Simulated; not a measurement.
# W, PBE: a self-consistent calculation at fixed positions

Program: an electronic-structure code (development build), plane waves with its own PAW datasets. The system is an isolated atom, molecule or cluster in a periodic box.

## Input

Lengths are in Å, energies in eV and positions fractional. Keys for the starting density, mixing and convergence are left out.

```yaml
crystal:
  lattice:
    - [9.712126, 0.0, 0.0]
    - [0.0, 8.751552, 0.0]
    - [0.0, 0.0, 7.716213]
  atoms:
    - { symbol: W, position: [0.219564, 0.84042, 0.376969] }
kpoints:
  mp_grid: { grid: [1, 1, 1], shift: [0.0, 0.0, 0.0] }
magnetization:
  spin_polarized: false
scf:
  occupations: { method: fermi_dirac }
  lower_state_search: "off"
hamiltonian:
  pseudopotentials: { kind: paw }
  xc: pbe
basis:
  ecutwfc: 420
```

## Result

- Free energy: -10374.0985 eV per cell, -10374.0985 eV per atom (its zero depends on the PAW datasets)
- Energy extrapolated to zero smearing: -10373.7621 eV per cell
- Valence electrons: 14
- k-points at the start of the run: 1
- Spin: not polarised

Electrons near each atom are the smooth valence density's integral over a sphere (radii in Å: W 1.40). The spheres may overlap, only waves up to 11 Å⁻¹ are summed, and the values aren't ionic charges.

| Atom | Electrons |
|---|---|
| W 1 | 11.76 |

Long-wave Fourier components of the smooth valence density, as its integral over the cell times exp(-iG·r), in electrons:

| h k l | d, Å | Re | Im |
|---|---|---|---|
| 1 0 0 | 9.712 | 2.46 | -12.7 |
| 0 1 0 | 8.752 | 6.85 | 10.7 |
| 0 0 1 | 7.716 | -8.86 | -8.65 |
| 1 1 0 | 6.501 | 11.0 | -4.36 |
| 1 -1 0 | 6.501 | -8.58 | -8.15 |
| 1 0 1 | 6.042 | -9.48 | 6.58 |
| 1 0 -1 | 6.042 | 6.34 | 9.64 |
| 0 1 1 | 5.788 | 2.31 | -11.1 |
| 0 1 -1 | 5.788 | -11.1 | -2.58 |
| 1 1 1 | 4.972 | -9.81 | -4.10 |
| 1 1 -1 | 4.972 | -4.34 | 9.70 |
| 1 -1 1 | 4.972 | 0.41 | 10.6 |
| 1 -1 -1 | 4.972 | 10.6 | -0.14 |
| 2 0 0 | 4.856 | -9.75 | -3.92 |

This state isn't known to be the ground state.
